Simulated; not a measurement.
# Ta4Te4Se4Sn, PBE: a self-consistent calculation at fixed positions

Program: an electronic-structure code (development build), plane waves with its own PAW datasets. The cell is a known structure type with other elements put in, then strained and with its atoms displaced. It was generated, and needn't be a real material.

## Input

Lengths are in Å, energies in eV and positions fractional. Keys for the starting density, mixing and convergence are left out.

```yaml
crystal:
  lattice:
    - [-0.089708, 5.569568, 5.460761]
    - [5.60203, -0.083762, 5.454815]
    - [5.476244, 5.437836, 0.042024]
  atoms:
    - { symbol: Ta, position: [0.600826, 0.603566, 0.587142] }
    - { symbol: Ta, position: [0.201376, 0.598416, 0.601117] }
    - { symbol: Ta, position: [0.5979, 0.601669, 0.202607] }
    - { symbol: Ta, position: [0.597063, 0.196924, 0.60832] }
    - { symbol: Te, position: [0.868825, 0.863736, 0.856314] }
    - { symbol: Te, position: [0.414906, 0.857569, 0.86258] }
    - { symbol: Te, position: [0.861119, 0.868313, 0.410738] }
    - { symbol: Te, position: [0.864192, 0.408473, 0.86392] }
    - { symbol: Se, position: [0.365903, 0.373266, 0.362054] }
    - { symbol: Se, position: [0.898972, 0.364731, 0.365375] }
    - { symbol: Se, position: [0.357712, 0.367589, 0.906359] }
    - { symbol: Se, position: [0.366841, 0.904499, 0.36125] }
    - { symbol: Sn, position: [0.002147, 0.999619, 0.002452] }
kpoints:
  mp_grid: { grid: [3, 3, 3], shift: [0.5, 0.0, 0.0] }
magnetization:
  spin_polarized: false
scf:
  occupations: { method: fermi_dirac, width: 0.1067 }
  lower_state_search: "off"
hamiltonian:
  pseudopotentials: { kind: paw }
  xc: pbe
basis:
  ecutwfc: 420
```

## Result

- Free energy: -95555.0884 eV per cell, -7350.3914 eV per atom (its zero depends on the PAW datasets)
- Energy extrapolated to zero smearing: -95554.9246 eV per cell
- Valence electrons: 194
- k-points at the start of the run: 14
- Spin: not polarised

Electrons near each atom are the smooth valence density's integral over a sphere (radii in Å: Ta 1.40, Te 1.40, Se 1.40, Sn 1.40). The spheres may overlap, only waves up to 11 Å⁻¹ are summed, and the values aren't ionic charges.

| Atom | Electrons |
|---|---|
| Ta 1 | 11.13 |
| Ta 2 | 11.12 |
| Ta 3 | 11.16 |
| Ta 4 | 11.09 |
| Te 5 | 14.24 |
| Te 6 | 14.24 |
| Te 7 | 14.26 |
| Te 8 | 14.23 |
| Se 9 | 15.10 |
| Se 10 | 15.09 |
| Se 11 | 15.07 |
| Se 12 | 15.09 |
| Sn 13 | 12.51 |

Long-wave Fourier components of the smooth valence density, as its integral over the cell times exp(-iG·r), in electrons:

| h k l | d, Å | Re | Im |
|---|---|---|---|
| 1 0 0 | 6.460 | -12.7 | 8.44 |
| 0 1 0 | 6.450 | -12.8 | 9.43 |
| 1 1 1 | 6.326 | -14.5 | -9.64 |
| 0 0 1 | 6.261 | -12.6 | 7.90 |
| 0 1 1 | 5.581 | 9.79 | -0.20 |
| 1 0 1 | 5.542 | 10.6 | -0.32 |
| 1 1 0 | 5.436 | 10.5 | -0.09 |
| 1 -1 0 | 4.011 | 15.0 | 2.50 |
| 1 2 1 | 3.908 | 14.5 | 0.54 |
| 2 1 1 | 3.898 | 14.7 | 0.28 |
| 1 0 -1 | 3.881 | 15.0 | -2.92 |
| 0 1 -1 | 3.864 | 14.1 | -1.61 |
| 1 1 2 | 3.858 | 15.6 | -0.85 |
| 0 2 1 | 3.395 | 15.1 | 6.02 |

This state isn't known to be the ground state.
